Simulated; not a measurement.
# Mo2, a composed functional: a self-consistent calculation at fixed positions

Program: an electronic-structure code (development build), plane waves with its own PAW datasets. The cell is strained, with displaced atoms. It was generated, and needn't be a real material.

## Input

Lengths are in Å, energies in eV and positions fractional. Keys for the starting density, mixing and convergence are left out.

```yaml
crystal:
  lattice:
    - [0.018783, 3.111579, 3.107042]
    - [1.533178, -1.546489, 1.553612]
    - [1.559473, 1.569028, -1.557368]
  atoms:
    - { symbol: Mo, position: [0.960858, 0.980678, 0.106394] }
    - { symbol: Mo, position: [0.451256, 0.372147, 0.411548] }
kpoints:
  mp_grid: { grid: [4, 7, 7], shift: [0.5, 0.0, 0.0] }
magnetization:
  spin_polarized: false
scf:
  occupations: { method: gaussian, width: 0.1477 }
  lower_state_search: "off"
hamiltonian:
  pseudopotentials: { kind: paw }
  xc: { exchange: r2scan, correlation: pbesol }
basis:
  ecutwfc: 500
```

## Result

- Free energy: -9948.6929 eV per cell, -4974.3464 eV per atom (its zero depends on the PAW datasets)
- Energy extrapolated to zero smearing: -9948.6843 eV per cell
- Valence electrons: 28
- k-points at the start of the run: 98
- Spin: not polarised

Electrons near each atom are the smooth valence density's integral over a sphere (radii in Å: Mo 1.40). The spheres may overlap, only waves up to 11 Å⁻¹ are summed, and the values aren't ionic charges.

| Atom | Electrons |
|---|---|
| Mo 1 | 13.12 |
| Mo 2 | 13.12 |

Long-wave Fourier components of the smooth valence density, as its integral over the cell times exp(-iG·r), in electrons:

| h k l | d, Å | Re | Im |
|---|---|---|---|
| 1 0 0 | 4.397 | 0.17 | -0.61 |
| 0 0 1 | 2.545 | -0.41 | -7.36 |
| 0 1 0 | 2.516 | 1.89 | -3.80 |
| 1 0 1 | 2.210 | 8.04 | 1.79 |
| 0 1 -1 | 2.201 | 8.61 | 4.91 |
| 2 0 0 | 2.199 | 8.58 | 5.29 |
| 1 0 -1 | 2.195 | 8.05 | 2.78 |
| 1 1 0 | 2.190 | 6.98 | 6.35 |
| 1 -1 0 | 2.178 | 9.41 | -1.77 |
| 1 -1 1 | 1.970 | -0.60 | -2.41 |
| 1 1 -1 | 1.967 | -1.41 | 1.38 |
| 2 0 1 | 1.670 | 1.71 | -3.16 |
| 2 1 0 | 1.661 | 1.85 | -1.15 |
| 2 0 -1 | 1.657 | -1.69 | 2.43 |

This state isn't known to be the ground state.
